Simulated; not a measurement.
# F4V2, a composed functional: a self-consistent calculation at fixed positions

Program: an electronic-structure code (development build), plane waves with its own PAW datasets. The cell is strained, with displaced atoms. It was generated, and needn't be a real material.

## Input

Lengths are in Å, energies in eV and positions fractional. Keys for the starting density, mixing and convergence are left out.

```yaml
crystal:
  lattice:
    - [4.753657, -0.108882, 0.16442]
    - [-0.108882, 4.936006, -0.124781]
    - [0.110743, -0.084045, 3.085261]
  atoms:
    - { symbol: F, position: [0.286041, 0.288651, 0.029352] }
    - { symbol: F, position: [0.185917, 0.778603, 0.551646] }
    - { symbol: F, position: [0.650039, 0.718997, 0.937047] }
    - { symbol: F, position: [0.846156, 0.188983, 0.508788] }
    - { symbol: V, position: [0.027512, 0.033982, 0.995402], spin: 2.0 }
    - { symbol: V, position: [0.481853, 0.494326, 0.520919], spin: -2.0 }
kpoints:
  mp_grid: { grid: [4, 4, 6], shift: [0, 0, 0] }
magnetization:
  spin_polarized: true
scf:
  occupations: { method: fermi_dirac, width: 0.0935 }
hamiltonian:
  pseudopotentials: { kind: paw }
  xc:
    exchange: hjs_pbesol
    correlation: pbesol
    exx: { coeff: 0.225, omega: 0.191 }
basis:
  ecutwfc: 420
```

## Result

- Free energy: -8996.9504 eV per cell, -1499.4917 eV per atom (its zero depends on the PAW datasets)
- Energy extrapolated to zero smearing: -8996.9504 eV per cell
- Valence electrons: 54
- k-points at the start of the run: 52
- Spin: collinear
- Total spin moment of the cell: about 0.0 μB

Electrons near each atom are the smooth valence density's integral over a sphere (radii in Å: F 0.96, V 1.40). The spheres may overlap, only waves up to 11 Å⁻¹ are summed, and the values aren't ionic charges. The spin moments are the program's own, from other spheres that don't overlap.

| Atom | Electrons | Spin moment, μB |
|---|---|---|
| F 1 | 6.91 | 0.02 |
| F 2 | 6.79 | 0.01 |
| F 3 | 6.79 | -0.03 |
| F 4 | 6.81 | 0.03 |
| V 5 | 13.25 | 1.88 |
| V 6 | 12.49 | -2.03 |

Long-wave Fourier components of the smooth valence density, as its integral over the cell times exp(-iG·r), in electrons:

| h k l | d, Å | Re | Im |
|---|---|---|---|
| 0 1 0 | 4.927 | 0.57 | -2.13 |
| 1 0 0 | 4.742 | 0.90 | -4.66 |
| 1 -1 0 | 3.491 | 21.3 | 5.37 |
| 1 1 0 | 3.347 | 19.4 | -3.69 |
| 0 0 1 | 3.077 | -0.12 | 4.63 |
| 0 1 -1 | 2.671 | 14.5 | -1.12 |
| 1 0 1 | 2.666 | 5.40 | -2.22 |
| 0 1 1 | 2.553 | 5.90 | -2.14 |
| 1 0 -1 | 2.504 | 7.13 | -0.34 |
| 0 2 0 | 2.464 | -2.96 | -3.78 |
| 1 -1 1 | 2.414 | 15.0 | 0.68 |
| 2 0 0 | 2.371 | 2.84 | -2.18 |
| 1 1 1 | 2.281 | -14.4 | -2.35 |
| 1 1 -1 | 2.249 | -17.0 | -6.79 |

This state isn't known to be the ground state.
